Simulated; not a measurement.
# CeS, LDA with spin-orbit coupling: a self-consistent calculation at fixed positions

Program: an electronic-structure code (development build), plane waves with its own PAW datasets. The cell is a known structure type with other elements put in, at an estimated volume. It was generated, and needn't be a real material.

## Input

Lengths are in Å, energies in eV and positions fractional. Keys for the starting density, mixing and convergence are left out.

```yaml
crystal:
  lattice:
    - [0.0, 2.825048, 2.825048]
    - [2.825048, 0.0, 2.825048]
    - [2.825048, 2.825048, 0.0]
  atoms:
    - { symbol: Ce, position: [0.0, 0.0, 0.0], spin: 1, spin_axis: [0.70711, 0.70711, 0.0] }
    - { symbol: S, position: [0.5, 0.5, 0.5] }
kpoints:
  mp_grid: { grid: [6, 6, 6], shift: [0.0, 0.0, 0.0] }
magnetization:
  noncollinear: true
  spin_orbit: true
scf:
  occupations: { method: fermi_dirac }
hamiltonian:
  pseudopotentials: { kind: paw_fr }
  xc: lda
basis:
  ecutwfc: 420
```

## Result

- Free energy: -7277.1423 eV per cell, -3638.5712 eV per atom (its zero depends on the PAW datasets)
- Energy extrapolated to zero smearing: -7277.0540 eV per cell
- Valence electrons: 18
- k-points at the start of the run: 46
- Spin: spinor wavefunctions, with every site's spin moment under 0.01 μB

Electrons near each atom are the smooth valence density's integral over a sphere (radii in Å: Ce 1.40, S 1.32). The spheres may overlap, only waves up to 11 Å⁻¹ are summed, and the values aren't ionic charges.

| Atom | Electrons |
|---|---|
| Ce 1 | 9.42 |
| S 2 | 5.49 |

Long-wave Fourier components of the smooth valence density, as its integral over the cell times exp(-iG·r), in electrons:

| h k l | d, Å | Re | Im |
|---|---|---|---|
| 0 0 1 | 3.262 | 2.22 | 0.00 |
| 0 1 0 | 3.262 | 2.22 | 0.00 |
| 1 0 0 | 3.262 | 2.22 | 0.00 |
| 1 1 1 | 3.262 | 2.22 | 0.00 |
| 0 1 1 | 2.825 | 6.46 | 0.00 |
| 1 0 1 | 2.825 | 6.46 | 0.00 |
| 1 1 0 | 2.825 | 6.46 | 0.00 |
| 0 1 -1 | 1.998 | 2.34 | 0.00 |
| 1 0 -1 | 1.998 | 2.34 | 0.00 |
| 1 1 2 | 1.998 | 2.34 | 0.00 |
| 1 2 1 | 1.998 | 2.34 | 0.00 |
| 1 -1 0 | 1.998 | 2.34 | 0.00 |
| 2 1 1 | 1.998 | 2.34 | 0.00 |
| 0 1 2 | 1.704 | 0.28 | 0.00 |

This state isn't known to be the ground state. An open f shell has many self-consistent states, and a run often ends in a higher one.
